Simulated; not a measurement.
# Sr2N4H8, a composed functional: a self-consistent calculation at fixed positions

Program: an electronic-structure code (development build), plane waves with its own PAW datasets. The cell is a slab in vacuum. It was generated, and needn't be a real material.

## Input

Lengths are in Å, energies in eV and positions fractional. Keys for the starting density, mixing and convergence are left out.

```yaml
crystal:
  lattice:
    - [5.336439, 0.0, 0.0]
    - [-2.519128, -6.05325, 0.0]
    - [0.0, 0.0, 14.079359]
  atoms:
    - { symbol: Sr, position: [0.075415, 0.153298, 0.126523] }
    - { symbol: Sr, position: [0.377252, 0.754989, 0.208963] }
    - { symbol: "N", position: [0.88682, 0.768375, 0.201182] }
    - { symbol: "N", position: [0.179667, 0.359663, 0.284271] }
    - { symbol: "N", position: [0.569643, 0.126833, 0.131837] }
    - { symbol: "N", position: [0.258338, 0.5284, 0.042337] }
    - { symbol: H, position: [0.459331, 0.614317, 0.023419] }
    - { symbol: H, position: [0.585126, 0.169215, 0.04828] }
    - { symbol: H, position: [0.16175, 0.637329, 0.027129] }
    - { symbol: H, position: [0.62391, 0.274101, 0.170757] }
    - { symbol: H, position: [0.988375, 0.283694, 0.314684] }
    - { symbol: H, position: [0.797507, 0.59205, 0.165566] }
    - { symbol: H, position: [0.302765, 0.256408, 0.306448] }
    - { symbol: H, position: [0.868794, 0.714495, 0.283761] }
kpoints:
  mp_grid: { grid: [4, 3, 1], shift: [0.0, 0.5, 0.0] }
magnetization:
  spin_polarized: false
scf:
  occupations: { method: fermi_dirac }
  lower_state_search: "off"
hamiltonian:
  pseudopotentials: { kind: paw }
  xc: { exchange: r2scan, correlation: pbe }
basis:
  ecutwfc: 500
```

## Result

- Free energy: -8783.1027 eV per cell, -627.3645 eV per atom (its zero depends on the PAW datasets)
- Energy extrapolated to zero smearing: -8783.1027 eV per cell
- Valence electrons: 48
- k-points at the start of the run: 7
- Spin: not polarised

Electrons near each atom are the smooth valence density's integral over a sphere (radii in Å: Sr 1.40, N 1.02, H 0.66). The spheres may overlap, only waves up to 11 Å⁻¹ are summed, and the values aren't ionic charges.

| Atom | Electrons |
|---|---|
| Sr 1 | 8.08 |
| Sr 2 | 8.06 |
| N 3 | 4.96 |
| N 4 | 5.11 |
| N 5 | 5.10 |
| N 6 | 5.20 |
| H 7 | 0.94 |
| H 8 | 0.71 |
| H 9 | 0.92 |
| H 10 | 0.92 |
| H 11 | 0.93 |
| H 12 | 0.74 |
| H 13 | 0.77 |
| H 14 | 0.71 |

Long-wave Fourier components of the smooth valence density, as its integral over the cell times exp(-iG·r), in electrons:

| h k l | d, Å | Re | Im |
|---|---|---|---|
| 0 0 1 | 14.079 | 20.6 | -35.5 |
| 0 0 2 | 7.040 | -12.6 | -21.5 |
| 0 1 0 | 6.053 | -1.47 | -0.97 |
| 0 1 1 | 5.561 | 0.93 | -1.88 |
| 0 1 -1 | 5.561 | 0.10 | -0.03 |
| 1 0 0 | 4.927 | 2.07 | -11.6 |
| 1 -1 0 | 4.838 | 1.41 | 11.4 |
| 0 0 3 | 4.693 | -9.34 | 0.54 |
| 1 0 1 | 4.650 | -7.79 | -6.77 |
| 1 0 -1 | 4.650 | 6.17 | -2.36 |
| 0 1 2 | 4.590 | -2.90 | -10.4 |
| 0 1 -2 | 4.590 | -1.84 | 1.72 |
| 1 -1 1 | 4.575 | 5.54 | 2.80 |
| 1 -1 -1 | 4.575 | -8.05 | 6.53 |

This state isn't known to be the ground state.
